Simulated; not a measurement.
# AsYb, LDA: a self-consistent calculation at fixed positions

Program: an electronic-structure code (development build), plane waves with its own PAW datasets. The cell is a known structure type with other elements put in, then strained and with its atoms displaced. It was generated, and needn't be a real material.

## Input

Lengths are in Å, energies in eV and positions fractional. Keys for the starting density, mixing and convergence are left out.

```yaml
crystal:
  lattice:
    - [3.618941, 0.023911, -0.007804]
    - [0.023911, 3.657542, 0.024712]
    - [-0.007804, 0.024712, 3.651556]
  atoms:
    - { symbol: As, position: [0.055267, 0.985369, 0.028338] }
    - { symbol: Yb, position: [0.516266, 0.519608, 0.553099] }
kpoints:
  mp_grid: { grid: [5, 5, 5], shift: [0.0, 0.0, 0.0] }
magnetization:
  spin_polarized: false
scf:
  occupations: { method: fermi_dirac }
  lower_state_search: "off"
hamiltonian:
  pseudopotentials: { kind: paw }
  xc: lda
basis:
  ecutwfc: 420
```

## Result

- Free energy: -18336.2811 eV per cell, -9168.1406 eV per atom (its zero depends on the PAW datasets)
- Energy extrapolated to zero smearing: -18336.2360 eV per cell
- Valence electrons: 39
- k-points at the start of the run: 63
- Spin: not polarised

Electrons near each atom are the smooth valence density's integral over a sphere (radii in Å: As 1.40, Yb 1.40). The spheres may overlap, only waves up to 11 Å⁻¹ are summed, and the values aren't ionic charges.

| Atom | Electrons |
|---|---|
| As 1 | 14.00 |
| Yb 2 | 22.02 |

Long-wave Fourier components of the smooth valence density, as its integral over the cell times exp(-iG·r), in electrons:

| h k l | d, Å | Re | Im |
|---|---|---|---|
| 0 1 0 | 3.657 | -6.74 | 3.30 |
| 0 0 1 | 3.651 | -6.00 | 3.96 |
| 1 0 0 | 3.619 | -7.39 | -2.03 |
| 0 1 1 | 2.602 | 22.5 | -7.39 |
| 1 1 0 | 2.589 | 23.3 | -5.62 |
| 1 0 -1 | 2.576 | 23.3 | 1.90 |
| 0 1 -1 | 2.567 | 23.2 | 5.49 |
| 1 0 1 | 2.565 | 21.2 | -10.8 |
| 1 -1 0 | 2.555 | 22.9 | -3.48 |
| 1 1 1 | 2.119 | -3.95 | 3.58 |
| 1 -1 -1 | 2.106 | -4.65 | -6.29 |
| 1 1 -1 | 2.106 | -5.12 | -1.94 |
| 1 -1 1 | 2.081 | -5.87 | -0.41 |
| 0 2 0 | 1.829 | 16.7 | -1.43 |

This state isn't known to be the ground state.
